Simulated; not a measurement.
# HCu2S4, r2SCAN: a self-consistent calculation at fixed positions

Program: an electronic-structure code (development build), plane waves with its own PAW datasets. The cell is a known structure type with other elements put in, then strained and with its atoms displaced. It was generated, and needn't be a real material.

## Input

Lengths are in Å, energies in eV and positions fractional. Keys for the starting density, mixing and convergence are left out.

```yaml
crystal:
  lattice:
    - [0.023835, 5.287745, 0.005065]
    - [5.31543, 0.023835, -0.000945]
    - [2.670507, 2.651107, -4.928602]
  atoms:
    - { symbol: H, position: [0.939834, 0.983358, 0.015094] }
    - { symbol: Cu, position: [0.986771, 0.457473, 0.011269] }
    - { symbol: Cu, position: [0.530092, 0.034203, 0.000369] }
    - { symbol: S, position: [0.350964, 0.364197, 0.748031] }
    - { symbol: S, position: [0.582113, 0.137632, 0.273083] }
    - { symbol: S, position: [0.89001, 0.885953, 0.756771] }
    - { symbol: S, position: [0.062551, 0.651834, 0.262613] }
kpoints:
  mp_grid: { grid: [4, 4, 4], shift: [0.5, 0.0, 0.5] }
magnetization:
  spin_polarized: false
scf:
  occupations: { method: fermi_dirac }
  lower_state_search: "off"
hamiltonian:
  pseudopotentials: { kind: paw }
  xc: r2scan
basis:
  ecutwfc: 500
```

## Result

- Free energy: -16897.9584 eV per cell, -2413.9941 eV per atom (its zero depends on the PAW datasets)
- Energy extrapolated to zero smearing: -16897.8396 eV per cell
- Valence electrons: 63
- k-points at the start of the run: 32
- Spin: not polarised

Electrons near each atom are the smooth valence density's integral over a sphere (radii in Å: H 0.66, Cu 1.40, S 1.32). The spheres may overlap, only waves up to 11 Å⁻¹ are summed, and the values aren't ionic charges.

| Atom | Electrons |
|---|---|
| H 1 | 0.45 |
| Cu 2 | 18.81 |
| Cu 3 | 18.75 |
| S 4 | 5.16 |
| S 5 | 5.25 |
| S 6 | 5.11 |
| S 7 | 5.01 |

Long-wave Fourier components of the smooth valence density, as its integral over the cell times exp(-iG·r), in electrons:

| h k l | d, Å | Re | Im |
|---|---|---|---|
| 0 0 1 | 4.931 | 33.7 | -1.27 |
| 0 1 1 | 4.680 | 1.31 | -6.38 |
| 0 1 0 | 4.678 | 1.64 | -8.07 |
| 1 0 0 | 4.664 | 1.90 | 4.56 |
| 1 0 1 | 4.656 | 2.56 | 4.05 |
| 1 1 1 | 3.766 | -28.8 | 2.74 |
| 1 -1 0 | 3.732 | -29.8 | -0.14 |
| 1 1 0 | 2.994 | -27.6 | 10.9 |
| 1 1 2 | 2.991 | -27.0 | -7.03 |
| 1 -1 -1 | 2.978 | -25.3 | -7.80 |
| 1 -1 1 | 2.973 | -29.6 | 13.0 |
| 0 1 2 | 2.796 | -0.08 | -4.43 |
| 0 1 -1 | 2.795 | 0.60 | -7.40 |
| 1 0 -1 | 2.794 | 0.04 | 4.72 |

This state isn't known to be the ground state.
